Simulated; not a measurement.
# Si4Ir4Eu2, PBE: a self-consistent calculation at fixed positions

Program: an electronic-structure code (development build), plane waves with its own PAW datasets. The cell is a known structure type with other elements put in, at an estimated volume. It was generated, and needn't be a real material.

## Input

Lengths are in Å, energies in eV and positions fractional. Keys for the starting density, mixing and convergence are left out.

```yaml
crystal:
  lattice:
    - [0.0, 4.992011, 3.21331]
    - [0.0, -4.992011, 3.21331]
    - [5.702102, 0.0, -3.21331]
  atoms:
    - { symbol: Si, position: [0.699, 0.801, 0.25] }
    - { symbol: Si, position: [0.051, 0.449, 0.25] }
    - { symbol: Si, position: [0.301, 0.199, 0.75] }
    - { symbol: Si, position: [0.949, 0.551, 0.75] }
    - { symbol: Ir, position: [0.74475, 0.49475, 0.9895] }
    - { symbol: Ir, position: [0.00525, 0.75525, 0.5105] }
    - { symbol: Ir, position: [0.25525, 0.50525, 0.0105] }
    - { symbol: Ir, position: [0.99475, 0.24475, 0.4895] }
    - { symbol: Eu, position: [0.375, 0.125, 0.25] }
    - { symbol: Eu, position: [0.625, 0.875, 0.75] }
kpoints:
  mp_grid: { grid: [4, 4, 3], shift: [0.0, 0.0, 0.5] }
magnetization:
  spin_polarized: false
scf:
  occupations: { method: fermi_dirac }
  lower_state_search: "off"
hamiltonian:
  pseudopotentials: { kind: paw }
  xc: pbe
basis:
  ecutwfc: 420
```

## Result

- Free energy: -67811.6249 eV per cell, -6781.1625 eV per atom (its zero depends on the PAW datasets)
- Energy extrapolated to zero smearing: -67810.7030 eV per cell
- Valence electrons: 118
- k-points at the start of the run: 17
- Spin: not polarised

Electrons near each atom are the smooth valence density's integral over a sphere (radii in Å: Si 1.40, Ir 1.40, Eu 1.40). The spheres may overlap, only waves up to 11 Å⁻¹ are summed, and the values aren't ionic charges.

| Atom | Electrons |
|---|---|
| Si 1 | 4.44 |
| Si 2 | 4.44 |
| Si 3 | 4.44 |
| Si 4 | 4.44 |
| Ir 5 | 16.50 |
| Ir 6 | 16.50 |
| Ir 7 | 16.50 |
| Ir 8 | 16.50 |
| Eu 9 | 14.69 |
| Eu 10 | 14.69 |

Long-wave Fourier components of the smooth valence density, as its integral over the cell times exp(-iG·r), in electrons:

| h k l | d, Å | Re | Im |
|---|---|---|---|
| 0 1 0 | 4.883 | -11.1 | 0.00 |
| 0 1 -1 | 4.883 | -11.1 | 0.00 |
| 1 0 0 | 4.883 | 11.1 | 0.00 |
| 1 0 -1 | 4.883 | -11.1 | 0.00 |
| 1 -1 -1 | 3.756 | 15.3 | 0.00 |
| 1 -1 1 | 3.756 | -15.3 | 0.00 |
| 0 1 1 | 3.109 | -35.2 | 0.00 |
| 0 1 -2 | 3.109 | -35.2 | 0.00 |
| 1 0 1 | 3.109 | -35.2 | 0.00 |
| 1 0 -2 | 3.109 | 35.2 | 0.00 |
| 1 -2 0 | 2.861 | -2.86 | 0.00 |
| 1 -2 1 | 2.861 | 2.86 | 0.00 |
| 2 -1 0 | 2.861 | 2.86 | 0.00 |
| 2 -1 -1 | 2.861 | 2.86 | 0.00 |

This state isn't known to be the ground state.
